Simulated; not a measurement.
# F12Na4Ni4, PBE: a self-consistent calculation at fixed positions

Program: an electronic-structure code (development build), plane waves with its own PAW datasets. The cell is a slab in vacuum. It was generated, and needn't be a real material.

## Input

Lengths are in Å, energies in eV and positions fractional. Keys for the starting density, mixing and convergence are left out.

```yaml
crystal:
  lattice:
    - [5.0277, 0.0, 0.0]
    - [0.715356, -7.936615, 0.0]
    - [0.0, 0.0, 17.512937]
  atoms:
    - { symbol: F, position: [0.249647, 0.273542, 0.059561] }
    - { symbol: F, position: [0.401454, 0.427043, 0.206651] }
    - { symbol: F, position: [0.88844, 0.750402, 0.013071] }
    - { symbol: F, position: [0.055365, 0.869012, 0.164882] }
    - { symbol: F, position: [0.8471, 0.098628, 0.050963] }
    - { symbol: F, position: [0.0019, 0.243972, 0.197691] }
    - { symbol: F, position: [0.370035, 0.621897, 0.096186] }
    - { symbol: F, position: [0.5264, 0.765054, 0.230574] }
    - { symbol: F, position: [0.313464, 0.983358, 0.031664] }
    - { symbol: F, position: [0.49053, 0.128617, 0.179866] }
    - { symbol: F, position: [0.89907, 0.556936, 0.138162] }
    - { symbol: F, position: [0.071351, 0.674047, 0.296021] }
    - { symbol: Na, position: [0.603118, 0.351998, 0.104754] }
    - { symbol: Na, position: [0.787174, 0.463794, 0.262564] }
    - { symbol: Na, position: [0.618961, 0.858652, 0.111553] }
    - { symbol: Na, position: [0.794192, 0.988668, 0.247815] }
    - { symbol: Ni, position: [0.147272, 0.088459, 0.112153] }
    - { symbol: Ni, position: [0.30748, 0.21046, 0.259643] }
    - { symbol: Ni, position: [0.013617, 0.544192, 0.027943] }
    - { symbol: Ni, position: [0.200561, 0.678588, 0.186931] }
kpoints:
  mp_grid: { grid: [4, 3, 1], shift: [0.0, 0.5, 0.0] }
magnetization:
  spin_polarized: false
scf:
  occupations: { method: fermi_dirac }
  lower_state_search: "off"
hamiltonian:
  pseudopotentials: { kind: paw }
  xc: pbe
basis:
  ecutwfc: 420
```

## Result

- Free energy: -39001.9576 eV per cell, -1950.0979 eV per atom (its zero depends on the PAW datasets)
- Energy extrapolated to zero smearing: -39001.5818 eV per cell
- Valence electrons: 192
- k-points at the start of the run: 7
- Spin: not polarised

Electrons near each atom are the smooth valence density's integral over a sphere (radii in Å: F 0.96, Na 1.40, Ni 1.38). The spheres may overlap, only waves up to 11 Å⁻¹ are summed, and the values aren't ionic charges.

| Atom | Electrons |
|---|---|
| F 1 | 6.69 |
| F 2 | 6.70 |
| F 3 | 6.70 |
| F 4 | 6.83 |
| F 5 | 6.65 |
| F 6 | 6.73 |
| F 7 | 6.70 |
| F 8 | 6.68 |
| F 9 | 6.65 |
| F 10 | 6.77 |
| F 11 | 6.69 |
| F 12 | 6.64 |
| Na 13 | 8.54 |
| Na 14 | 8.34 |
| Na 15 | 8.41 |
| Na 16 | 8.42 |
| Ni 17 | 18.28 |
| Ni 18 | 17.94 |
| Ni 19 | 17.59 |
| Ni 20 | 18.55 |

Long-wave Fourier components of the smooth valence density, as the integral over the cell of the density times exp(-iG·r), in electrons:

| h k l | d, Å | Re | Im |
|---|---|---|---|
| 0 0 1 | 17.513 | 96.9 | -133 |
| 0 0 2 | 8.757 | -29.9 | -91.2 |
| 0 1 0 | 7.937 | -3.48 | 0.33 |
| 0 1 1 | 7.229 | -4.25 | 4.23 |
| 0 1 -1 | 7.229 | 3.25 | 3.26 |
| 0 1 2 | 5.881 | -1.16 | 1.19 |
| 0 1 -2 | 5.881 | -1.05 | 11.8 |
| 0 0 3 | 5.838 | -21.5 | -4.79 |
| 1 0 0 | 5.007 | 23.6 | -31.1 |
| 1 0 1 | 4.814 | -4.98 | -20.1 |
| 1 0 -1 | 4.814 | 44.4 | -7.62 |
| 0 1 3 | 4.703 | -7.17 | -6.07 |
| 0 1 -3 | 4.703 | -9.61 | 5.16 |
| 1 1 0 | 4.418 | -19.7 | 10.5 |

This state isn't known to be the ground state. Spin polarisation was switched off, and a magnetic state may lie much lower.
